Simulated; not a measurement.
# Rh12Pr6, PBE: a self-consistent calculation at fixed positions

Program: an electronic-structure code (development build), plane waves with its own PAW datasets. The cell is a slab in vacuum. It was generated, and needn't be a real material.

## Input

Lengths are in Å, energies in eV and positions fractional. Keys for the starting density, mixing and convergence are left out.

```yaml
crystal:
  lattice:
    - [5.52109, 0.0, 0.0]
    - [2.741594, 4.721988, 0.0]
    - [0.0, 0.0, 26.228788]
  atoms:
    - { symbol: Rh, position: [0.687114, 0.682019, 0.029319] }
    - { symbol: Rh, position: [0.038311, 0.014453, 0.199733] }
    - { symbol: Rh, position: [0.379095, 0.320501, 0.370518] }
    - { symbol: Rh, position: [0.698001, 0.17487, 0.03416] }
    - { symbol: Rh, position: [0.030881, 0.506646, 0.203196] }
    - { symbol: Rh, position: [0.377297, 0.849247, 0.370772] }
    - { symbol: Rh, position: [0.194366, 0.660901, 0.030496] }
    - { symbol: Rh, position: [0.552709, 0.99865, 0.198769] }
    - { symbol: Rh, position: [0.856183, 0.341785, 0.370257] }
    - { symbol: Rh, position: [0.859151, 0.853157, 0.121316] }
    - { symbol: Rh, position: [0.197243, 0.168027, 0.291366] }
    - { symbol: Rh, position: [0.535334, 0.505726, 0.458053] }
    - { symbol: Pr, position: [0.180948, 0.177915, 0.094564] }
    - { symbol: Pr, position: [0.538244, 0.52593, 0.26405] }
    - { symbol: Pr, position: [0.897774, 0.823063, 0.434285] }
    - { symbol: Pr, position: [0.545735, 0.507331, 0.141988] }
    - { symbol: Pr, position: [0.877953, 0.813121, 0.310741] }
    - { symbol: Pr, position: [0.223237, 0.160861, 0.478877] }
kpoints:
  mp_grid: { grid: [4, 4, 1], shift: [0.5, 0.5, 0.0] }
magnetization:
  spin_polarized: false
scf:
  occupations: { method: fermi_dirac }
  lower_state_search: "off"
hamiltonian:
  pseudopotentials: { kind: paw }
  xc: pbe
basis:
  ecutwfc: 420
```

## Result

- Free energy: -118444.5592 eV per cell, -6580.2533 eV per atom (its zero depends on the PAW datasets)
- Energy extrapolated to zero smearing: -118443.2628 eV per cell
- Valence electrons: 282
- k-points at the start of the run: 8
- Spin: not polarised

Electrons near each atom are the smooth valence density's integral over a sphere (radii in Å: Rh 1.40, Pr 1.40). The spheres may overlap, only waves up to 11 Å⁻¹ are summed, and the values aren't ionic charges.

| Atom | Electrons |
|---|---|
| Rh 1 | 15.99 |
| Rh 2 | 16.26 |
| Rh 3 | 16.26 |
| Rh 4 | 16.05 |
| Rh 5 | 16.25 |
| Rh 6 | 16.29 |
| Rh 7 | 16.00 |
| Rh 8 | 16.28 |
| Rh 9 | 16.25 |
| Rh 10 | 16.26 |
| Rh 11 | 16.27 |
| Rh 12 | 16.07 |
| Pr 13 | 10.41 |
| Pr 14 | 10.49 |
| Pr 15 | 10.48 |
| Pr 16 | 10.48 |
| Pr 17 | 10.49 |
| Pr 18 | 10.43 |

Long-wave Fourier components of the smooth valence density, as its integral over the cell times exp(-iG·r), in electrons:

| h k l | d, Å | Re | Im |
|---|---|---|---|
| 0 0 1 | 26.229 | 10.3 | -176 |
| 0 0 2 | 13.114 | 4.55 | 1.28 |
| 0 0 3 | 8.743 | 14.0 | -57.2 |
| 0 0 4 | 6.557 | 2.87 | 3.36 |
| 0 0 5 | 5.246 | 36.7 | -23.3 |
| 1 0 0 | 4.775 | -1.27 | 3.23 |
| 1 1 0 | 4.758 | -1.99 | -2.51 |
| 0 1 0 | 4.722 | 1.10 | 0.62 |
| 1 0 1 | 4.697 | 10.5 | 15.5 |
| 1 0 -1 | 4.697 | 16.7 | 29.3 |
| 1 1 1 | 4.682 | -6.57 | 34.4 |
| 1 1 -1 | 4.682 | 4.51 | 14.1 |
| 0 1 1 | 4.647 | 3.62 | 13.0 |
| 0 1 -1 | 4.647 | 13.4 | 30.5 |

This state isn't known to be the ground state.
